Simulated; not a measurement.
# YbSn5Ru, PBE: a self-consistent calculation at fixed positions

Program: an electronic-structure code (development build), plane waves with its own PAW datasets. The cell is a known structure type with other elements put in, then strained and with its atoms displaced. It was generated, and needn't be a real material.

## Input

Lengths are in Å, energies in eV and positions fractional. Keys for the starting density, mixing and convergence are left out.

```yaml
crystal:
  lattice:
    - [4.556511, 0.005646, 0.037261]
    - [0.005646, 4.675783, -0.013585]
    - [0.06075, -0.022148, 7.378632]
  atoms:
    - { symbol: Yb, position: [0.001531, 0.969417, 0.99259] }
    - { symbol: Sn, position: [0.496084, 0.505832, 0.021089] }
    - { symbol: Sn, position: [0.512133, 0.019555, 0.323332] }
    - { symbol: Sn, position: [0.999959, 0.496968, 0.30997] }
    - { symbol: Sn, position: [0.482302, 0.004961, 0.703075] }
    - { symbol: Sn, position: [0.968145, 0.538267, 0.681356] }
    - { symbol: Ru, position: [0.028043, 0.013761, 0.497007] }
kpoints:
  mp_grid: { grid: [4, 4, 3], shift: [0.0, 0.0, 0.5] }
magnetization:
  spin_polarized: false
scf:
  occupations: { method: fermi_dirac }
  lower_state_search: "off"
hamiltonian:
  pseudopotentials: { kind: paw }
  xc: pbe
basis:
  ecutwfc: 420
```

## Result

- Free energy: -49795.8183 eV per cell, -7113.6883 eV per atom (its zero depends on the PAW datasets)
- Energy extrapolated to zero smearing: -49795.7470 eV per cell
- Valence electrons: 110
- k-points at the start of the run: 26
- Spin: not polarised

Electrons near each atom are the smooth valence density's integral over a sphere (radii in Å: Yb 1.40, Sn 1.40, Ru 1.40). The spheres may overlap, only waves up to 11 Å⁻¹ are summed, and the values aren't ionic charges.

| Atom | Electrons |
|---|---|
| Yb 1 | 22.11 |
| Sn 2 | 12.28 |
| Sn 3 | 12.43 |
| Sn 4 | 12.40 |
| Sn 5 | 12.40 |
| Sn 6 | 12.39 |
| Ru 7 | 15.47 |

Long-wave Fourier components of the smooth valence density, as its integral over the cell times exp(-iG·r), in electrons:

| h k l | d, Å | Re | Im |
|---|---|---|---|
| 0 0 1 | 7.378 | 0.88 | -0.40 |
| 0 1 0 | 4.676 | 21.9 | 3.85 |
| 1 0 0 | 4.556 | 21.6 | -0.96 |
| 0 1 -1 | 3.960 | 0.36 | 1.65 |
| 0 1 1 | 3.939 | -6.13 | 7.82 |
| 1 0 1 | 3.905 | -3.33 | 1.85 |
| 1 0 -1 | 3.848 | -3.03 | -0.16 |
| 0 0 2 | 3.689 | 12.0 | 1.25 |
| 1 1 0 | 3.267 | 0.97 | 1.54 |
| 1 -1 0 | 3.259 | 1.94 | -9.10 |
| 1 -1 1 | 2.999 | 30.7 | -0.08 |
| 1 1 1 | 2.996 | 28.4 | 3.90 |
| 1 1 -1 | 2.979 | 25.5 | 5.75 |
| 1 -1 -1 | 2.964 | 22.0 | 0.01 |

This state isn't known to be the ground state.
